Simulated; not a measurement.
# B2Co3HfBe5Te5, PBE: a self-consistent calculation at fixed positions

Program: an electronic-structure code (development build), plane waves with its own PAW datasets. The cell is a stack of two films. It was generated, and needn't be a real material.

## Input

Lengths are in Å, energies in eV and positions fractional. Keys for the starting density, mixing and convergence are left out.

```yaml
crystal:
  lattice:
    - [4.343937, 0.097884, -0.048525]
    - [-0.07772, -3.58624, 0.072532]
    - [-0.204638, -0.385241, 18.739953]
  atoms:
    - { symbol: B, position: [0.069649, 0.411312, 0.098785] }
    - { symbol: B, position: [0.560085, 0.45496, 0.183814] }
    - { symbol: Co, position: [0.341586, 0.932442, 0.152321] }
    - { symbol: Co, position: [0.090665, 0.879594, 0.039805] }
    - { symbol: Co, position: [0.84249, 0.866297, 0.157255] }
    - { symbol: Hf, position: [0.591726, 0.385443, 0.041345] }
    - { symbol: Be, position: [0.172567, 0.856561, 0.256528] }
    - { symbol: Be, position: [0.667054, 0.371661, 0.400485] }
    - { symbol: Be, position: [0.115036, 0.835254, 0.560684] }
    - { symbol: Be, position: [0.682636, 0.38184, 0.714179] }
    - { symbol: Be, position: [0.145024, 0.840036, 0.855074] }
    - { symbol: Te, position: [0.1425, 0.297086, 0.328567] }
    - { symbol: Te, position: [0.71208, 0.845686, 0.477376] }
    - { symbol: Te, position: [0.170948, 0.339098, 0.642178] }
    - { symbol: Te, position: [0.723056, 0.898231, 0.79726] }
    - { symbol: Te, position: [0.140429, 0.326151, 0.940673] }
kpoints:
  mp_grid: { grid: [4, 5, 1], shift: [0.0, 0.5, 0.5] }
magnetization:
  spin_polarized: true
scf:
  occupations: { method: fermi_dirac }
hamiltonian:
  pseudopotentials: { kind: paw }
  xc: pbe
basis:
  ecutwfc: 420
```

## Result

- Free energy: -66773.0107 eV per cell, -4173.3132 eV per atom (its zero depends on the PAW datasets)
- Energy extrapolated to zero smearing: -66772.8909 eV per cell
- Valence electrons: 173
- k-points at the start of the run: 11
- Spin: collinear
- Total spin moment of the cell: about 1.2 μB

Electrons near each atom are the smooth valence density's integral over a sphere (radii in Å: B 1.15, Co 1.39, Hf 1.40, Be 1.31, Te 1.40). The spheres may overlap, only waves up to 11 Å⁻¹ are summed, and the values aren't ionic charges. The spin moments are the program's own, from other spheres that don't overlap.

| Atom | Electrons | Spin moment, μB |
|---|---|---|
| B 1 | 2.90 | -0.01 |
| B 2 | 2.65 | -0.03 |
| Co 3 | 17.43 | 0.54 |
| Co 4 | 17.28 | 0.05 |
| Co 5 | 17.25 | 0.70 |
| Hf 6 | 24.08 | -0.01 |
| Be 7 | 2.31 | -0.01 |
| Be 8 | 1.97 | 0.00 |
| Be 9 | 1.92 | 0.00 |
| Be 10 | 1.86 | 0.00 |
| Be 11 | 2.12 | 0.00 |
| Te 12 | 14.35 | 0.00 |
| Te 13 | 14.34 | 0.00 |
| Te 14 | 14.28 | 0.00 |
| Te 15 | 14.39 | 0.00 |
| Te 16 | 14.43 | 0.00 |

Long-wave Fourier components of the smooth valence density, as its integral over the cell times exp(-iG·r), in electrons:

| h k l | d, Å | Re | Im |
|---|---|---|---|
| 0 0 1 | 18.725 | 47.3 | -25.0 |
| 0 0 2 | 9.363 | 22.5 | -33.2 |
| 0 0 3 | 6.242 | 2.75 | -29.4 |
| 0 0 4 | 4.681 | -4.73 | -9.04 |
| 1 0 0 | 4.340 | 11.9 | -2.95 |
| 1 0 -1 | 4.247 | 3.32 | -4.92 |
| 1 0 1 | 4.209 | -7.59 | -2.60 |
| 1 0 -2 | 3.969 | 0.99 | -2.59 |
| 1 0 2 | 3.907 | -8.33 | 9.46 |
| 0 0 5 | 3.745 | 8.79 | -2.45 |
| 1 0 -3 | 3.599 | -11.9 | -51.0 |
| 0 1 0 | 3.581 | 15.1 | -1.64 |
| 0 1 1 | 3.544 | 11.3 | -10.6 |
| 1 0 3 | 3.529 | 41.3 | -20.2 |

This state isn't known to be the ground state.
